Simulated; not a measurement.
# Fe5Cr2Ga2ZnSb, r2SCAN: a self-consistent calculation at fixed positions

Program: an electronic-structure code (development build), plane waves with its own PAW datasets. The cell is a stack of two films. It was generated, and needn't be a real material.

## Input

Lengths are in Å, energies in eV and positions fractional. Keys for the starting density, mixing and convergence are left out.

```yaml
crystal:
  lattice:
    - [4.158982, 0.055248, 0.003864]
    - [2.127337, 3.468491, 0.029262]
    - [0.010284, 0.083984, 10.67262]
  atoms:
    - { symbol: Fe, position: [0.540482, 0.712099, 0.292071] }
    - { symbol: Fe, position: [0.887557, 0.078905, 0.605371] }
    - { symbol: Fe, position: [0.87102, 0.046438, 0.126035] }
    - { symbol: Fe, position: [0.192602, 0.38397, 0.439036] }
    - { symbol: Cr, position: [0.217401, 0.364756, 0.190664] }
    - { symbol: Cr, position: [0.626392, 0.664811, 0.524711] }
    - { symbol: Ga, position: [0.608554, 0.679037, 0.024817] }
    - { symbol: Ga, position: [0.908422, 0.017238, 0.365352] }
    - { symbol: Zn, position: [0.566627, 0.997309, 0.734136] }
    - { symbol: Fe, position: [0.277396, 0.62242, 0.888052] }
    - { symbol: Sb, position: [0.921869, 0.30303, 0.808469] }
kpoints:
  mp_grid: { grid: [5, 5, 2], shift: [0.5, 0.0, 0.0] }
magnetization:
  spin_polarized: false
scf:
  occupations: { method: fermi_dirac }
  lower_state_search: "off"
hamiltonian:
  pseudopotentials: { kind: paw }
  xc: r2scan
basis:
  ecutwfc: 500
```

## Result

- Free energy: -46590.5925 eV per cell, -4235.5084 eV per atom (its zero depends on the PAW datasets)
- Energy extrapolated to zero smearing: -46590.4487 eV per cell
- Valence electrons: 161
- k-points at the start of the run: 26
- Spin: not polarised

Electrons near each atom are the smooth valence density's integral over a sphere (radii in Å: Fe 1.40, Cr 1.40, Ga 1.40, Zn 1.40, Sb 1.40). The spheres may overlap, only waves up to 11 Å⁻¹ are summed, and the values aren't ionic charges.

| Atom | Electrons |
|---|---|
| Fe 1 | 15.90 |
| Fe 2 | 16.28 |
| Fe 3 | 15.85 |
| Fe 4 | 15.99 |
| Cr 5 | 13.44 |
| Cr 6 | 13.71 |
| Ga 7 | 12.46 |
| Ga 8 | 12.58 |
| Zn 9 | 12.06 |
| Fe 10 | 16.09 |
| Sb 11 | 13.68 |

Long-wave Fourier components of the smooth valence density, as its integral over the cell times exp(-iG·r), in electrons:

| h k l | d, Å | Re | Im |
|---|---|---|---|
| 0 0 1 | 10.672 | -8.33 | -9.25 |
| 0 0 2 | 5.336 | -3.77 | 5.10 |
| 1 1 0 | 3.602 | 10.0 | -7.04 |
| 0 0 3 | 3.557 | -14.4 | -3.31 |
| 1 0 0 | 3.516 | 4.21 | 13.6 |
| 0 1 0 | 3.440 | 1.07 | 2.59 |
| 1 1 1 | 3.423 | 10.4 | 6.47 |
| 1 1 -1 | 3.403 | 6.73 | -4.25 |
| 1 0 -1 | 3.346 | 0.18 | -6.40 |
| 1 0 1 | 3.333 | -10.5 | -6.29 |
| 0 1 1 | 3.289 | -2.95 | 11.3 |
| 0 1 -1 | 3.259 | -12.0 | 4.23 |
| 1 1 2 | 2.999 | 7.86 | -3.65 |
| 1 1 -2 | 2.972 | 0.56 | -1.06 |

This state isn't known to be the ground state.
